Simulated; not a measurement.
# Cu4Pb2O4, PBEsol: a self-consistent calculation at fixed positions

Program: an electronic-structure code (development build), plane waves with its own PAW datasets. The cell is strained, with displaced atoms. It was generated, and needn't be a real material.

## Input

Lengths are in Å, energies in eV and positions fractional. Keys for the starting density, mixing and convergence are left out.

```yaml
crystal:
  lattice:
    - [4.259208, 4.236926, 0.010645]
    - [4.231466, -4.209408, -0.030595]
    - [4.216475, -0.008389, -4.512909]
  atoms:
    - { symbol: Cu, position: [0.011294, 0.992129, 0.006232] }
    - { symbol: Cu, position: [0.982846, 0.023642, 0.494387] }
    - { symbol: Pb, position: [0.372373, 0.620555, 0.743723] }
    - { symbol: Pb, position: [0.618218, 0.384572, 0.236501] }
    - { symbol: O, position: [0.355936, 0.020238, 0.765882] }
    - { symbol: O, position: [0.990156, 0.646361, 0.694047] }
    - { symbol: O, position: [0.650529, 0.990133, 0.214367] }
    - { symbol: O, position: [0.002798, 0.344999, 0.28361] }
    - { symbol: Cu, position: [0.487513, 0.997733, 0.007282] }
    - { symbol: Cu, position: [0.989089, 0.508649, 0.495906] }
kpoints:
  mp_grid: { grid: [4, 4, 4], shift: [0.0, 0.5, 0.5] }
magnetization:
  spin_polarized: false
scf:
  occupations: { method: methfessel_paxton, width: 0.12 }
  lower_state_search: "off"
hamiltonian:
  pseudopotentials: { kind: paw }
  xc: pbesol
basis:
  ecutwfc: 420
```

## Result

- Free energy: -52104.0034 eV per cell, -5210.4003 eV per atom (its zero depends on the PAW datasets)
- Energy extrapolated to zero smearing: -52104.0034 eV per cell
- Valence electrons: 128
- k-points at the start of the run: 32
- Spin: not polarised

Electrons near each atom are the smooth valence density's integral over a sphere (radii in Å: Cu 1.40, Pb 1.40, O 0.95). The spheres may overlap, only waves up to 11 Å⁻¹ are summed, and the values aren't ionic charges.

| Atom | Electrons |
|---|---|
| Cu 1 | 18.92 |
| Cu 2 | 19.25 |
| Pb 3 | 11.84 |
| Pb 4 | 11.85 |
| O 5 | 5.60 |
| O 6 | 5.61 |
| O 7 | 5.58 |
| O 8 | 5.70 |
| Cu 9 | 18.62 |
| Cu 10 | 18.94 |

Long-wave Fourier components of the smooth valence density, as the integral over the cell of the density times exp(-iG·r), in electrons:

| h k l | d, Å | Re | Im |
|---|---|---|---|
| 1 0 0 | 5.020 | 22.9 | 0.38 |
| 0 1 1 | 4.984 | 15.5 | -0.19 |
| 1 0 1 | 4.975 | -15.3 | -5.12 |
| 0 1 0 | 4.966 | 22.6 | -0.78 |
| 0 0 1 | 4.503 | -0.77 | -2.50 |
| 1 1 1 | 4.245 | 0.22 | -1.71 |
| 1 -1 0 | 4.223 | -10.5 | -0.86 |
| 1 -1 -1 | 3.095 | 1.48 | -3.99 |
| 1 1 0 | 3.095 | 3.72 | -2.24 |
| 1 1 2 | 3.083 | 0.88 | -1.95 |
| 1 -1 1 | 3.065 | 0.56 | -5.22 |
| 2 0 1 | 3.004 | -26.4 | -9.32 |
| 0 2 1 | 2.984 | 27.1 | 7.12 |
| 1 0 -1 | 2.696 | -45.9 | -2.72 |

This state isn't known to be the ground state.
